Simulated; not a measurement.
# Pb2Tl4Hf2Se8, PBE: a self-consistent calculation at fixed positions

Program: an electronic-structure code (development build), plane waves with its own PAW datasets. The cell is a slab in vacuum. It was generated, and needn't be a real material.

## Input

Lengths are in Å, energies in eV and positions fractional. Keys for the starting density, mixing and convergence are left out.

```yaml
crystal:
  lattice:
    - [6.872672, 0.0, 0.0]
    - [0.222724, 8.339993, 0.0]
    - [0.0, 0.0, 23.6778914]
  atoms:
    - { symbol: Pb, position: [0.773566, 0.558729, 0.37685734] }
    - { symbol: Pb, position: [0.283919, 0.321705, 0.36806676] }
    - { symbol: Tl, position: [0.989029, 0.336087, 0.53100763] }
    - { symbol: Tl, position: [0.956126, 0.829987, 0.53367463] }
    - { symbol: Tl, position: [0.433131, 0.076161, 0.53903403] }
    - { symbol: Tl, position: [0.493581, 0.583308, 0.53366023] }
    - { symbol: Hf, position: [0.759217, 0.085288, 0.37619398] }
    - { symbol: Hf, position: [0.287705, 0.836673, 0.37499265] }
    - { symbol: Se, position: [0.109403, 0.068821, 0.43618443] }
    - { symbol: Se, position: [0.835751, 0.539728, 0.63193324] }
    - { symbol: Se, position: [0.329317, 0.347891, 0.62968646] }
    - { symbol: Se, position: [0.609497, 0.867293, 0.44368218] }
    - { symbol: Se, position: [0.635493, 0.298895, 0.4395563] }
    - { symbol: Se, position: [0.282576, 0.79351, 0.62356541] }
    - { symbol: Se, position: [0.784646, 0.111053, 0.62566817] }
    - { symbol: Se, position: [0.14008, 0.615708, 0.43978843] }
kpoints:
  mp_grid: { grid: [3, 2, 1], shift: [0.0, 0.0, 0.0] }
magnetization:
  spin_polarized: false
scf:
  occupations: { method: fermi_dirac }
hamiltonian:
  pseudopotentials: { kind: paw }
  xc: pbe
basis:
  ecutwfc: 420
```

## Result

- Free energy: -144781.7439 eV per cell, -9048.8590 eV per atom (its zero depends on the PAW datasets)
- Energy extrapolated to zero smearing: -144781.4148 eV per cell
- Valence electrons: 260
- k-points at the start of the run: 4
- Spin: not polarised

Electrons near each atom are the smooth valence density's integral over a sphere (radii in Å: Pb 1.40, Tl 1.40, Hf 1.40, Se 1.40). The spheres may overlap, only waves up to 11 Å⁻¹ are summed, and the values aren't ionic charges.

| Atom | Electrons |
|---|---|
| Pb 1 | 11.89 |
| Pb 2 | 11.88 |
| Tl 3 | 11.18 |
| Tl 4 | 11.17 |
| Tl 5 | 11.17 |
| Tl 6 | 11.17 |
| Hf 7 | 23.83 |
| Hf 8 | 23.73 |
| Se 9 | 15.00 |
| Se 10 | 14.57 |
| Se 11 | 14.58 |
| Se 12 | 15.01 |
| Se 13 | 15.09 |
| Se 14 | 14.64 |
| Se 15 | 14.60 |
| Se 16 | 14.97 |

Long-wave Fourier components of the smooth valence density, as its integral over the cell times exp(-iG·r), in electrons:

| h k l | d, Å | Re | Im |
|---|---|---|---|
| 0 0 1 | 23.678 | -209 | -22.7 |
| 0 0 2 | 11.839 | 87.4 | 36.5 |
| 0 1 0 | 8.340 | 16.4 | -1.06 |
| 0 0 3 | 7.893 | 34.2 | -37.6 |
| 0 1 1 | 7.866 | -10.7 | -20.1 |
| 0 1 -1 | 7.866 | -17.3 | 19.5 |
| 1 0 0 | 6.870 | -4.09 | -1.07 |
| 0 1 2 | 6.818 | 2.58 | 31.3 |
| 0 1 -2 | 6.818 | 12.0 | -24.9 |
| 1 0 1 | 6.598 | 2.75 | 4.07 |
| 1 0 -1 | 6.598 | 2.98 | -2.85 |
| 1 0 2 | 5.942 | -1.14 | -3.90 |
| 1 0 -2 | 5.942 | 1.11 | 4.59 |
| 0 0 4 | 5.920 | -94.3 | 27.8 |

This state isn't known to be the ground state.
